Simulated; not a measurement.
# S8Ag4Al4, RPBE: a self-consistent calculation at fixed positions

Program: an electronic-structure code (development build), plane waves with its own PAW datasets. The cell is a known structure type with other elements put in, at an estimated volume. It was generated, and needn't be a real material.

## Input

Lengths are in Å, energies in eV and positions fractional. Keys for the starting density, mixing and convergence are left out.

```yaml
crystal:
  lattice:
    - [6.314498, 0.0, 0.0]
    - [0.0, 8.116315, 0.0]
    - [0.0, 0.0, 6.249965]
  atoms:
    - { symbol: S, position: [0.1283, 0.6765, 0.4344] }
    - { symbol: S, position: [0.8717, 0.3235, 0.9344] }
    - { symbol: S, position: [0.3717, 0.1765, 0.9344] }
    - { symbol: S, position: [0.6283, 0.8235, 0.4344] }
    - { symbol: S, position: [0.0311, 0.0723, 0.3208] }
    - { symbol: S, position: [0.9689, 0.9277, 0.8208] }
    - { symbol: S, position: [0.4689, 0.5723, 0.8208] }
    - { symbol: S, position: [0.5311, 0.4277, 0.3208] }
    - { symbol: Ag, position: [0.0532, 0.6268, 0.9968] }
    - { symbol: Ag, position: [0.9468, 0.3732, 0.4968] }
    - { symbol: Ag, position: [0.4468, 0.1268, 0.4968] }
    - { symbol: Ag, position: [0.5532, 0.8732, 0.9968] }
    - { symbol: Al, position: [0.061, 0.125, 0.0] }
    - { symbol: Al, position: [0.939, 0.875, 0.5] }
    - { symbol: Al, position: [0.439, 0.625, 0.5] }
    - { symbol: Al, position: [0.561, 0.375, 0.0] }
kpoints:
  mp_grid: { grid: [3, 3, 3], shift: [0.0, 0.5, 0.5] }
magnetization:
  spin_polarized: false
scf:
  occupations: { method: cold, width: 0.0262 }
  lower_state_search: "off"
hamiltonian:
  pseudopotentials: { kind: paw }
  xc: rpbe
basis:
  ecutwfc: 420
```

## Result

- Free energy: -39805.1925 eV per cell, -2487.8245 eV per atom (its zero depends on the PAW datasets)
- Energy extrapolated to zero smearing: -39805.1925 eV per cell
- Valence electrons: 136
- k-points at the start of the run: 8
- Spin: not polarised

Electrons near each atom are the smooth valence density's integral over a sphere (radii in Å: S 1.32, Ag 1.40, Al 1.40). The spheres may overlap, only waves up to 11 Å⁻¹ are summed, and the values aren't ionic charges.

| Atom | Electrons |
|---|---|
| S 1 | 5.69 |
| S 2 | 5.69 |
| S 3 | 5.69 |
| S 4 | 5.69 |
| S 5 | 5.69 |
| S 6 | 5.69 |
| S 7 | 5.69 |
| S 8 | 5.69 |
| Ag 9 | 17.84 |
| Ag 10 | 17.84 |
| Ag 11 | 17.84 |
| Ag 12 | 17.84 |
| Al 13 | 3.56 |
| Al 14 | 3.56 |
| Al 15 | 3.56 |
| Al 16 | 3.56 |

Long-wave Fourier components of the smooth valence density, as the integral over the cell of the density times exp(-iG·r), in electrons:

| h k l | d, Å | Re | Im |
|---|---|---|---|
| 1 1 0 | 4.984 | -28.1 | 0.00 |
| 1 -1 0 | 4.984 | -28.1 | 0.00 |
| 0 1 1 | 4.952 | -1.61 | 30.2 |
| 0 1 -1 | 4.952 | 1.61 | 30.2 |
| 0 2 0 | 4.058 | -1.12 | 0.00 |
| 1 1 1 | 3.897 | -0.75 | 9.09 |
| 1 1 -1 | 3.897 | 0.75 | 9.09 |
| 1 -1 1 | 3.897 | -0.75 | 9.09 |
| 1 -1 -1 | 3.897 | 0.75 | 9.09 |
| 1 2 0 | 3.414 | -28.7 | 0.00 |
| 1 -2 0 | 3.414 | 28.7 | 0.00 |
| 2 0 0 | 3.157 | 53.2 | 0.00 |
| 0 0 2 | 3.125 | 54.9 | 19.5 |
| 1 2 1 | 2.996 | -8.91 | -40.7 |

This state isn't known to be the ground state.
